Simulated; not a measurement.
# Se3F4Yb4, PBE: a self-consistent calculation at fixed positions

Program: an electronic-structure code (development build), plane waves with its own PAW datasets. The cell is a crystal's, with a point defect. It was generated, and needn't be a real material.

## Input

Lengths are in Å, energies in eV and positions fractional. Keys for the starting density, mixing and convergence are left out.

```yaml
crystal:
  lattice:
    - [8.018182, -0.109093, 0.047979]
    - [-0.054547, 3.984394, -0.013186]
    - [0.042496, -0.023358, 7.02796]
  atoms:
    - { symbol: Se, position: [0.098312, 0.193674, 0.661046] }
    - { symbol: Se, position: [0.35506, 0.745605, 0.365063] }
    - { symbol: Se, position: [0.876203, 0.738709, 0.359385] }
    - { symbol: F, position: [0.382848, 0.254694, 0.980076] }
    - { symbol: F, position: [0.885665, 0.192617, 0.99085] }
    - { symbol: F, position: [0.142288, 0.723492, 0.033489] }
    - { symbol: F, position: [0.612811, 0.75949, 0.992606] }
    - { symbol: Yb, position: [0.151155, 0.243805, 0.213223] }
    - { symbol: Yb, position: [0.61214, 0.269205, 0.245801] }
    - { symbol: Yb, position: [0.404033, 0.767819, 0.773822] }
    - { symbol: Yb, position: [0.869297, 0.695513, 0.772923] }
kpoints:
  mp_grid: { grid: [3, 5, 3], shift: [0.5, 0.0, 0.0] }
magnetization:
  spin_polarized: false
scf:
  occupations: { method: fermi_dirac }
  lower_state_search: "off"
hamiltonian:
  pseudopotentials: { kind: paw }
  xc: pbe
basis:
  ecutwfc: 420
```

## Result

- Free energy: -74837.3641 eV per cell, -6803.3967 eV per atom (its zero depends on the PAW datasets)
- Energy extrapolated to zero smearing: -74837.0374 eV per cell
- Valence electrons: 172
- k-points at the start of the run: 23
- Spin: not polarised

Electrons near each atom are the smooth valence density's integral over a sphere (radii in Å: Se 1.40, F 0.96, Yb 1.40). The spheres may overlap, only waves up to 11 Å⁻¹ are summed, and the values aren't ionic charges.

| Atom | Electrons |
|---|---|
| Se 1 | 15.05 |
| Se 2 | 15.16 |
| Se 3 | 15.03 |
| F 4 | 6.70 |
| F 5 | 6.68 |
| F 6 | 6.70 |
| F 7 | 6.70 |
| Yb 8 | 21.95 |
| Yb 9 | 21.88 |
| Yb 10 | 21.93 |
| Yb 11 | 21.93 |

Long-wave Fourier components of the smooth valence density, as its integral over the cell times exp(-iG·r), in electrons:

| h k l | d, Å | Re | Im |
|---|---|---|---|
| 1 0 0 | 8.015 | 5.98 | -11.2 |
| 0 0 1 | 7.027 | 11.6 | -9.93 |
| 1 0 1 | 5.316 | -6.75 | 9.92 |
| 1 0 -1 | 5.253 | -4.77 | -6.77 |
| 2 0 0 | 4.008 | 4.57 | 13.4 |
| 0 1 0 | 3.983 | -1.24 | 12.9 |
| 1 -1 0 | 3.606 | 10.6 | 1.10 |
| 1 1 0 | 3.529 | -10.3 | -16.6 |
| 0 0 2 | 3.514 | -54.0 | 14.7 |
| 2 0 1 | 3.499 | -42.1 | 5.20 |
| 0 1 -1 | 3.475 | 38.7 | -11.2 |
| 2 0 -1 | 3.464 | 42.6 | -22.0 |
| 0 1 1 | 3.456 | -39.7 | -6.55 |
| 1 0 2 | 3.232 | -12.2 | -13.7 |

This state isn't known to be the ground state.
